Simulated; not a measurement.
# SrO, Hartree-Fock: a self-consistent calculation at fixed positions

Program: an electronic-structure code (development build), plane waves with its own PAW datasets. The cell is a known structure type with other elements put in, at an estimated volume. It was generated, and needn't be a real material.

## Input

Lengths are in Å, energies in eV and positions fractional. Keys for the starting density, mixing and convergence are left out.

```yaml
crystal:
  lattice:
    - [0.0, 2.530243, 2.530243]
    - [2.530243, 0.0, 2.530243]
    - [2.530243, 2.530243, 0.0]
  atoms:
    - { symbol: Sr, position: [0.0, 0.0, 0.0] }
    - { symbol: O, position: [0.5, 0.5, 0.5] }
kpoints:
  mp_grid: { grid: [4, 4, 4], shift: [0, 0, 0] }
magnetization:
  spin_polarized: false
scf:
  occupations: { method: fermi_dirac }
hamiltonian:
  pseudopotentials: { kind: paw }
  xc: hf
basis:
  ecutwfc: 420
```

## Result

The hybrid ran on the mesh above. Its free energy and density were then corrected to a 6×6×6 mesh, by adding the change that a PBE run showed between the two meshes.

- Free energy: -4065.0904 eV per cell, -2032.5452 eV per atom (its zero depends on the PAW datasets)
- Valence electrons: 16
- k-points at the start of the run: 8
- Spin: not polarised

Electrons near each atom are the smooth valence density's integral over a sphere (radii in Å: Sr 1.40, O 0.95). The spheres may overlap, only waves up to 11 Å⁻¹ are summed, and the values aren't ionic charges.

| Atom | Electrons |
|---|---|
| Sr 1 | 8.11 |
| O 2 | 5.81 |

Long-wave Fourier components of the smooth valence density, as its integral over the cell times exp(-iG·r), in electrons:

| h k l | d, Å | Re | Im |
|---|---|---|---|
| 0 0 1 | 2.922 | -0.12 | 0.00 |
| 0 1 0 | 2.922 | -0.12 | 0.00 |
| 1 0 0 | 2.922 | -0.12 | 0.00 |
| 1 1 1 | 2.922 | -0.12 | 0.00 |
| 0 1 1 | 2.530 | 7.88 | 0.00 |
| 1 0 1 | 2.530 | 7.88 | 0.00 |
| 1 1 0 | 2.530 | 7.88 | 0.00 |
| 0 1 -1 | 1.789 | 4.16 | 0.00 |
| 1 0 -1 | 1.789 | 4.16 | 0.00 |
| 1 1 2 | 1.789 | 4.16 | 0.00 |
| 1 2 1 | 1.789 | 4.16 | 0.00 |
| 1 -1 0 | 1.789 | 4.16 | 0.00 |
| 2 1 1 | 1.789 | 4.16 | 0.00 |
| 0 1 2 | 1.526 | -0.93 | 0.00 |

This state isn't known to be the ground state.
